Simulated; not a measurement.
# Mn2Ir2, a composed functional: a self-consistent calculation at fixed positions

Program: an electronic-structure code (development build), plane waves with its own PAW datasets. The cell is strained, with displaced atoms. It was generated, and needn't be a real material.

## Input

Lengths are in Å, energies in eV and positions fractional. Keys for the starting density, mixing and convergence are left out.

```yaml
crystal:
  lattice:
    - [3.936097, -0.032926, 0.038421]
    - [-0.032926, 4.098219, -0.001592]
    - [0.036308, -0.001504, 3.709243]
  atoms:
    - { symbol: Mn, position: [0.019551, 0.508185, 0.554542] }
    - { symbol: Mn, position: [0.531651, 0.024349, 0.500336] }
    - { symbol: Ir, position: [0.977455, 0.999781, 0.013895] }
    - { symbol: Ir, position: [0.483255, 0.498397, 0.9706] }
kpoints:
  mp_grid: { grid: [5, 5, 5], shift: [0.5, 0.0, 0.0] }
magnetization:
  spin_polarized: false
scf:
  occupations: { method: fermi_dirac, width: 0.0625 }
  lower_state_search: "off"
hamiltonian:
  pseudopotentials: { kind: paw }
  xc: { exchange: { rpbe: 0.86, rpw86: 0.14 }, correlation: lyp }
basis:
  ecutwfc: 420
```

## Result

- Free energy: -31700.1737 eV per cell, -7925.0434 eV per atom (its zero depends on the PAW datasets)
- Energy extrapolated to zero smearing: -31700.1286 eV per cell
- Valence electrons: 64
- k-points at the start of the run: 63
- Spin: not polarised

Electrons near each atom are the smooth valence density's integral over a sphere (radii in Å: Mn 1.40, Ir 1.40). The spheres may overlap, only waves up to 11 Å⁻¹ are summed, and the values aren't ionic charges.

| Atom | Electrons |
|---|---|
| Mn 1 | 14.64 |
| Mn 2 | 14.58 |
| Ir 3 | 15.93 |
| Ir 4 | 15.96 |

Long-wave Fourier components of the smooth valence density, as its integral over the cell times exp(-iG·r), in electrons:

| h k l | d, Å | Re | Im |
|---|---|---|---|
| 0 1 0 | 4.098 | -0.12 | -1.34 |
| 1 0 0 | 3.935 | 0.09 | 1.35 |
| 0 0 1 | 3.709 | 0.76 | 5.12 |
| 1 -1 0 | 2.862 | -1.36 | 3.44 |
| 1 1 0 | 2.815 | -0.75 | 7.63 |
| 0 1 -1 | 2.751 | -0.20 | 6.73 |
| 0 1 1 | 2.749 | -0.50 | -4.81 |
| 1 0 1 | 2.726 | 1.21 | 0.36 |
| 1 0 -1 | 2.673 | -0.14 | -1.31 |
| 1 -1 1 | 2.282 | 30.0 | -1.50 |
| 1 1 1 | 2.257 | 28.6 | -4.62 |
| 1 -1 -1 | 2.250 | 29.9 | 2.81 |
| 1 1 -1 | 2.228 | 29.3 | -0.37 |
| 0 2 0 | 2.049 | 26.7 | -2.95 |

This state isn't known to be the ground state.
